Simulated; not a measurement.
# B2LuOs3, r2SCAN: a self-consistent calculation at fixed positions

Program: an electronic-structure code (development build), plane waves with its own PAW datasets. The cell is a crystal's, with a point defect. It was generated, and needn't be a real material.

## Input

Lengths are in Å, energies in eV and positions fractional. Keys for the starting density, mixing and convergence are left out.

```yaml
crystal:
  lattice:
    - [5.433289, -0.028911, 0.001951]
    - [-2.741682, 4.728716, 0.003097]
    - [0.001096, 0.002641, 3.069516]
  atoms:
    - { symbol: B, position: [0.314902, 0.636827, 0.962176] }
    - { symbol: B, position: [0.637891, 0.298431, 0.016402] }
    - { symbol: Lu, position: [0.500766, 0.981732, 0.527582] }
    - { symbol: Os, position: [0.553533, 0.50784, 0.499427] }
    - { symbol: Os, position: [0.021427, 0.49508, 0.502109] }
    - { symbol: Os, position: [0.014332, 0.020871, 0.002034] }
kpoints:
  mp_grid: { grid: [4, 4, 6], shift: [0.5, 0.5, 0.0] }
magnetization:
  spin_polarized: false
scf:
  occupations: { method: fermi_dirac }
  lower_state_search: "off"
hamiltonian:
  pseudopotentials: { kind: paw }
  xc: r2scan
basis:
  ecutwfc: 500
```

## Result

- Free energy: -49245.0270 eV per cell, -8207.5045 eV per atom (its zero depends on the PAW datasets)
- Energy extrapolated to zero smearing: -49244.9731 eV per cell
- Valence electrons: 79
- k-points at the start of the run: 48
- Spin: not polarised

Electrons near each atom are the smooth valence density's integral over a sphere (radii in Å: B 1.15, Lu 1.40, Os 1.40). The spheres may overlap, only waves up to 11 Å⁻¹ are summed, and the values aren't ionic charges.

| Atom | Electrons |
|---|---|
| B 1 | 3.43 |
| B 2 | 3.40 |
| Lu 3 | 23.93 |
| Os 4 | 15.19 |
| Os 5 | 15.27 |
| Os 6 | 14.44 |

Long-wave Fourier components of the smooth valence density, as its integral over the cell times exp(-iG·r), in electrons:

| h k l | d, Å | Re | Im |
|---|---|---|---|
| 1 -1 0 | 4.729 | -10.9 | 1.66 |
| 0 1 0 | 4.714 | 6.33 | 0.57 |
| 1 0 0 | 4.686 | -10.3 | 1.10 |
| 0 0 1 | 3.070 | -23.8 | 3.22 |
| 1 -2 0 | 2.733 | -5.31 | 4.95 |
| 2 -1 0 | 2.716 | 12.3 | 5.12 |
| 1 1 0 | 2.708 | -6.49 | -4.85 |
| 1 -1 -1 | 2.575 | 22.7 | 2.38 |
| 1 -1 1 | 2.574 | 21.3 | -3.54 |
| 0 1 1 | 2.574 | 5.85 | -0.78 |
| 0 1 -1 | 2.570 | 7.12 | -5.46 |
| 1 0 1 | 2.569 | 21.7 | -5.03 |
| 1 0 -1 | 2.566 | 21.0 | 0.33 |
| 2 -2 0 | 2.365 | 32.0 | -8.77 |

This state isn't known to be the ground state.
